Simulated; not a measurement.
# Mg15S16, r2SCAN: a self-consistent calculation at fixed positions

Program: an electronic-structure code (development build), plane waves with its own PAW datasets. The cell is a crystal's, with a point defect. It was generated, and needn't be a real material.

## Input

Lengths are in Å, energies in eV and positions fractional. Keys for the starting density, mixing and convergence are left out.

```yaml
crystal:
  lattice:
    - [-5.23293352, 5.23293352, 5.23293352]
    - [5.23293352, -5.23293352, 5.23293352]
    - [5.23293352, 5.23293352, -5.23293352]
  atoms:
    - { symbol: Mg, position: [0.0, 0.25, 0.75] }
    - { symbol: Mg, position: [0.0, 0.5, 0.5] }
    - { symbol: Mg, position: [0.0, 0.75, 0.25] }
    - { symbol: Mg, position: [0.25, 0.0, 0.75] }
    - { symbol: Mg, position: [0.25, 0.25, 0.5] }
    - { symbol: Mg, position: [0.25, 0.5, 0.25] }
    - { symbol: Mg, position: [0.25, 0.75, 0.0] }
    - { symbol: Mg, position: [0.5, 0.0, 0.5] }
    - { symbol: Mg, position: [0.5, 0.25, 0.25] }
    - { symbol: Mg, position: [0.5, 0.5, 0.0] }
    - { symbol: Mg, position: [0.5, 0.75, 0.75] }
    - { symbol: Mg, position: [0.75, 0.0, 0.25] }
    - { symbol: Mg, position: [0.75, 0.25, 0.0] }
    - { symbol: Mg, position: [0.75, 0.5, 0.75] }
    - { symbol: Mg, position: [0.75, 0.75, 0.5] }
    - { symbol: S, position: [0.5, 0.5, 0.5] }
    - { symbol: S, position: [0.5, 0.75, 0.25] }
    - { symbol: S, position: [0.5, 0.0, 0.0] }
    - { symbol: S, position: [0.5, 0.25, 0.75] }
    - { symbol: S, position: [0.75, 0.5, 0.25] }
    - { symbol: S, position: [0.739139809, 0.739139809, 0.0], spin: 0.1667 }
    - { symbol: S, position: [0.739139809, 0.0, 0.739139809], spin: 0.1667 }
    - { symbol: S, position: [0.75, 0.25, 0.5] }
    - { symbol: S, position: [0.0, 0.5, 0.0] }
    - { symbol: S, position: [0.0, 0.739139809, 0.739139809], spin: 0.1667 }
    - { symbol: S, position: [0.0, 0.0, 0.5] }
    - { symbol: S, position: [0.0, 0.260860191, 0.260860191], spin: 0.1667 }
    - { symbol: S, position: [0.25, 0.5, 0.75] }
    - { symbol: S, position: [0.25, 0.75, 0.5] }
    - { symbol: S, position: [0.260860191, 0.0, 0.260860191], spin: 0.1667 }
    - { symbol: S, position: [0.260860191, 0.260860191, 0.0], spin: 0.1667 }
kpoints:
  mp_grid: { grid: [3, 3, 3], shift: [0.0, 0.0, 0.0] }
magnetization:
  spin_polarized: true
scf:
  occupations: { method: fermi_dirac, width: 0.0296 }
hamiltonian:
  pseudopotentials: { kind: paw }
  xc: r2scan
basis:
  ecutwfc: 500
total_charge: -1
```

## Result

- Free energy: -43431.1373 eV per cell, -1401.0044 eV per atom (its zero depends on the PAW datasets)
- Energy extrapolated to zero smearing: -43431.1256 eV per cell
- Valence electrons: 247
- k-points at the start of the run: 4
- Spin: collinear, with every site's spin moment under 0.01 μB

Electrons near each atom are the smooth valence density's integral over a sphere (radii in Å: Mg 1.40, S 1.32). The spheres may overlap, only waves up to 11 Å⁻¹ are summed, and the values aren't ionic charges.

| Atom | Electrons |
|---|---|
| Mg 1 | 8.93 |
| Mg 2 | 9.06 |
| Mg 3 | 8.93 |
| Mg 4 | 8.93 |
| Mg 5 | 8.93 |
| Mg 6 | 8.93 |
| Mg 7 | 8.93 |
| Mg 8 | 9.06 |
| Mg 9 | 8.93 |
| Mg 10 | 9.06 |
| Mg 11 | 8.93 |
| Mg 12 | 8.93 |
| Mg 13 | 8.93 |
| Mg 14 | 8.93 |
| Mg 15 | 8.93 |
| S 16 | 5.49 |
| S 17 | 5.49 |
| S 18 | 5.49 |
| S 19 | 5.49 |
| S 20 | 5.49 |
| S 21 | 5.44 |
| S 22 | 5.44 |
| S 23 | 5.49 |
| S 24 | 5.49 |
| S 25 | 5.44 |
| S 26 | 5.49 |
| S 27 | 5.44 |
| S 28 | 5.49 |
| S 29 | 5.49 |
| S 30 | 5.44 |
| S 31 | 5.44 |

Long-wave Fourier components of the smooth valence density, as its integral over the cell times exp(-iG·r), in electrons:

| h k l | d, Å | Re | Im |
|---|---|---|---|
| 0 0 1 | 7.401 | -10.5 | 0.00 |
| 0 1 0 | 7.401 | -10.5 | 0.00 |
| 0 1 -1 | 7.401 | -10.5 | 0.00 |
| 1 0 0 | 7.401 | -10.5 | 0.00 |
| 1 0 -1 | 7.401 | -10.5 | 0.00 |
| 1 -1 0 | 7.401 | -10.5 | 0.00 |
| 1 1 -1 | 5.233 | -8.13 | 0.00 |
| 1 -1 1 | 5.233 | -8.13 | 0.00 |
| 1 -1 -1 | 5.233 | -8.13 | 0.00 |
| 0 1 1 | 4.273 | -9.13 | 0.00 |
| 0 1 -2 | 4.273 | -9.13 | 0.00 |
| 0 2 -1 | 4.273 | -9.13 | 0.00 |
| 1 0 1 | 4.273 | -9.13 | 0.00 |
| 1 0 -2 | 4.273 | -9.13 | 0.00 |

This state isn't known to be the ground state.
